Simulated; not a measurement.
# Ta4Cu4N8, PBE: a self-consistent calculation at fixed positions

Program: an electronic-structure code (development build), plane waves with its own PAW datasets. The cell is strained, with displaced atoms. It was generated, and needn't be a real material.

## Input

Lengths are in Å, energies in eV and positions fractional. Keys for the starting density, mixing and convergence are left out.

```yaml
crystal:
  lattice:
    - [6.246893, 0.054637, 0.139059]
    - [-3.07613, 5.558544, -0.03662]
    - [0.113103, -1.826733, 5.780935]
  atoms:
    - { symbol: Ta, position: [0.244014, 0.001407, 0.495138] }
    - { symbol: Ta, position: [0.241451, 0.501328, 0.506537] }
    - { symbol: Ta, position: [0.742004, 0.994874, 0.496735] }
    - { symbol: Ta, position: [0.748102, 0.499357, 0.499854] }
    - { symbol: Cu, position: [0.00789, 0.009038, 0.001487], spin: 1.0 }
    - { symbol: Cu, position: [0.007516, 0.507602, 0.001806], spin: 1.0 }
    - { symbol: Cu, position: [0.495846, 0.988444, 0.000186], spin: 1.0 }
    - { symbol: Cu, position: [0.497923, 0.499558, 0.005501], spin: 1.0 }
    - { symbol: "N", position: [0.065673, 0.125983, 0.362886] }
    - { symbol: "N", position: [0.059887, 0.627642, 0.358613] }
    - { symbol: "N", position: [0.562256, 0.109932, 0.356089] }
    - { symbol: "N", position: [0.567572, 0.626703, 0.363699] }
    - { symbol: "N", position: [0.428113, 0.371697, 0.641421] }
    - { symbol: "N", position: [0.444193, 0.884461, 0.650452] }
    - { symbol: "N", position: [0.939952, 0.389493, 0.645948] }
    - { symbol: "N", position: [0.941717, 0.887235, 0.645886] }
kpoints:
  mp_grid: { grid: [4, 4, 3], shift: [0.0, 0.0, 0.0] }
magnetization:
  spin_polarized: true
scf:
  occupations: { method: fermi_dirac }
hamiltonian:
  pseudopotentials: { kind: paw }
  xc: pbe
basis:
  ecutwfc: 420
```

## Result

- Free energy: -69304.2895 eV per cell, -4331.5181 eV per atom (its zero depends on the PAW datasets)
- Energy extrapolated to zero smearing: -69304.2882 eV per cell
- Valence electrons: 168
- k-points at the start of the run: 26
- Spin: collinear, with every site's spin moment under 0.01 μB

Electrons near each atom are the smooth valence density's integral over a sphere (radii in Å: Ta 1.40, Cu 1.40, N 1.02). The spheres may overlap, only waves up to 11 Å⁻¹ are summed, and the values aren't ionic charges.

| Atom | Electrons |
|---|---|
| Ta 1 | 12.17 |
| Ta 2 | 12.05 |
| Ta 3 | 12.16 |
| Ta 4 | 11.99 |
| Cu 5 | 18.36 |
| Cu 6 | 18.38 |
| Cu 7 | 18.43 |
| Cu 8 | 18.33 |
| N 9 | 5.22 |
| N 10 | 5.19 |
| N 11 | 5.20 |
| N 12 | 5.20 |
| N 13 | 5.17 |
| N 14 | 5.16 |
| N 15 | 5.20 |
| N 16 | 5.16 |

Long-wave Fourier components of the smooth valence density, as its integral over the cell times exp(-iG·r), in electrons:

| h k l | d, Å | Re | Im |
|---|---|---|---|
| 0 0 1 | 5.787 | 5.37 | -0.62 |
| 1 0 0 | 5.458 | 0.41 | -2.49 |
| 0 1 0 | 5.334 | 0.54 | 1.51 |
| 1 -1 0 | 5.319 | -0.26 | 1.18 |
| 0 1 -1 | 4.673 | -0.51 | 1.04 |
| 1 -1 1 | 4.338 | -0.63 | 0.50 |
| 1 0 -1 | 4.215 | -0.94 | -2.49 |
| 1 0 1 | 3.764 | 0.11 | -1.77 |
| 1 -1 -1 | 3.598 | 0.25 | 1.39 |
| 0 1 1 | 3.446 | 0.10 | 0.55 |
| 1 1 0 | 3.130 | -1.69 | -1.39 |
| 2 -1 0 | 3.121 | -0.01 | -1.72 |
| 1 1 -1 | 3.078 | 1.66 | -0.81 |
| 1 -2 1 | 3.071 | -0.53 | 4.13 |

This state isn't known to be the ground state.
